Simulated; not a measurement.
# LiCoO2, CAM-B3LYP: a self-consistent calculation at fixed positions

Program: an electronic-structure code (development build), plane waves with its own PAW datasets. The cell is strained, with displaced atoms. It was generated, and needn't be a real material.

## Input

Lengths are in Å, energies in eV and positions fractional. Keys for the starting density, mixing and convergence are left out.

```yaml
crystal:
  lattice:
    - [1.393591, 2.434232, -0.049321]
    - [-1.413884, 2.445948, 0.001451]
    - [-0.077699, -1.672704, 4.670199]
  atoms:
    - { symbol: Li, position: [0.503257, 0.512786, 0.531657] }
    - { symbol: Co, position: [0.981637, 0.964356, 0.990043], spin: 3.0 }
    - { symbol: O, position: [0.252824, 0.252763, 0.781542] }
    - { symbol: O, position: [0.726071, 0.767021, 0.255645] }
kpoints:
  mp_grid: { grid: [5, 5, 2], shift: [0, 0, 0] }
magnetization:
  spin_polarized: true
scf:
  occupations: { method: fermi_dirac }
hamiltonian:
  pseudopotentials: { kind: paw }
  xc: cam_b3lyp
basis:
  ecutwfc: 420
```

## Result

The hybrid ran on the mesh above. Its free energy and density were then corrected to a 7×7×4 mesh, by adding the change that a BLYP run showed between the two meshes.

- Free energy: -6477.2590 eV per cell, -1619.3148 eV per atom (its zero depends on the PAW datasets)
- Valence electrons: 32
- k-points at the start of the run: 26
- Spin: collinear, with every site's spin moment under 0.01 μB

Electrons near each atom are the smooth valence density's integral over a sphere (radii in Å: Li 1.40, Co 1.39, O 0.95). The spheres may overlap, only waves up to 11 Å⁻¹ are summed, and the values aren't ionic charges.

| Atom | Electrons |
|---|---|
| Li 1 | 3.85 |
| Co 2 | 17.59 |
| O 3 | 5.85 |
| O 4 | 5.71 |

Long-wave Fourier components of the smooth valence density, as its integral over the cell times exp(-iG·r), in electrons:

| h k l | d, Å | Re | Im |
|---|---|---|---|
| 0 0 1 | 4.651 | 13.1 | 1.22 |
| 0 1 0 | 2.414 | 9.39 | 2.52 |
| 1 1 -1 | 2.411 | 8.57 | 2.82 |
| 1 0 0 | 2.371 | 8.52 | 1.21 |
| 0 0 2 | 2.326 | 5.13 | 2.39 |
| 1 0 -1 | 2.319 | 5.11 | -0.48 |
| 0 1 -1 | 2.289 | 4.96 | 1.52 |
| 1 1 0 | 2.289 | 4.41 | 3.35 |
| 0 1 1 | 2.021 | 16.7 | 1.24 |
| 1 1 -2 | 2.018 | 16.8 | 3.92 |
| 1 0 1 | 1.953 | 16.4 | 1.05 |
| 1 0 -2 | 1.868 | 7.28 | -0.73 |
| 1 1 1 | 1.819 | 6.10 | 3.91 |
| 0 1 -2 | 1.818 | 6.33 | 0.28 |

This state isn't known to be the ground state. A hybrid can settle in a wrong state on a partly filled d or f shell, so these values are doubtful.
